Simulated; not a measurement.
# K2Cu2Tm2Eu6, BLYP: a self-consistent calculation at fixed positions

Program: an electronic-structure code (development build), plane waves with its own PAW datasets. The cell is a known structure type with other elements put in, at an estimated volume. It was generated, and needn't be a real material.

## Input

Lengths are in Å, energies in eV and positions fractional. Keys for the starting density, mixing and convergence are left out.

```yaml
crystal:
  lattice:
    - [4.334599, 0.0, 0.0]
    - [2.167299, -7.583578, 0.0]
    - [0.0, 0.0, -11.197567]
  atoms:
    - { symbol: K, position: [0.7428, 0.5144, 0.75] }
    - { symbol: K, position: [0.2572, 0.4856, 0.25] }
    - { symbol: Cu, position: [0.46573, 0.06854, 0.75] }
    - { symbol: Cu, position: [0.53427, 0.93146, 0.25] }
    - { symbol: Tm, position: [0.0, 0.0, 0.0] }
    - { symbol: Tm, position: [0.0, 0.0, 0.5] }
    - { symbol: Eu, position: [0.06312, 0.87376, 0.75] }
    - { symbol: Eu, position: [0.93688, 0.12624, 0.25] }
    - { symbol: Eu, position: [0.37473, 0.25054, 0.93989] }
    - { symbol: Eu, position: [0.62527, 0.74946, 0.43989] }
    - { symbol: Eu, position: [0.62527, 0.74946, 0.06011] }
    - { symbol: Eu, position: [0.37473, 0.25054, 0.56011] }
kpoints:
  mp_grid: { grid: [4, 3, 2], shift: [0.0, 0.5, 0.5] }
magnetization:
  spin_polarized: false
scf:
  occupations: { method: fermi_dirac }
  lower_state_search: "off"
hamiltonian:
  pseudopotentials: { kind: paw }
  xc: blyp
basis:
  ecutwfc: 420
```

## Result

- Free energy: -94903.7051 eV per cell, -7908.6421 eV per atom (its zero depends on the PAW datasets)
- Energy extrapolated to zero smearing: -94902.0820 eV per cell
- Valence electrons: 204
- k-points at the start of the run: 7
- Spin: not polarised

Electrons near each atom are the smooth valence density's integral over a sphere (radii in Å: K 1.40, Cu 1.40, Tm 1.40, Eu 1.40). The spheres may overlap, only waves up to 11 Å⁻¹ are summed, and the values aren't ionic charges.

| Atom | Electrons |
|---|---|
| K 1 | 7.91 |
| K 2 | 7.91 |
| Cu 3 | 18.80 |
| Cu 4 | 18.80 |
| Tm 5 | 21.24 |
| Tm 6 | 21.24 |
| Eu 7 | 14.96 |
| Eu 8 | 14.96 |
| Eu 9 | 14.90 |
| Eu 10 | 14.90 |
| Eu 11 | 14.90 |
| Eu 12 | 14.90 |

Long-wave Fourier components of the smooth valence density, as its integral over the cell times exp(-iG·r), in electrons:

| h k l | d, Å | Re | Im |
|---|---|---|---|
| 0 1 0 | 7.584 | 81.4 | 0.00 |
| 0 1 1 | 6.279 | 14.3 | 0.00 |
| 0 1 -1 | 6.279 | -14.3 | 0.00 |
| 0 0 2 | 5.599 | 3.68 | 0.00 |
| 0 1 2 | 4.504 | 2.59 | 0.00 |
| 0 1 -2 | 4.504 | 2.59 | 0.00 |
| 1 0 0 | 4.168 | -7.66 | 0.00 |
| 1 1 0 | 4.168 | -7.66 | 0.00 |
| 1 0 1 | 3.906 | 16.1 | 0.00 |
| 1 0 -1 | 3.906 | -16.1 | 0.00 |
| 1 1 1 | 3.906 | -16.1 | 0.00 |
| 1 1 -1 | 3.906 | 16.1 | 0.00 |
| 0 2 0 | 3.792 | 21.7 | 0.00 |
| 0 2 1 | 3.591 | 3.72 | 0.00 |

A later search on this cell and these settings reached a state 5.5 meV per atom lower, so the state above isn't the ground state.
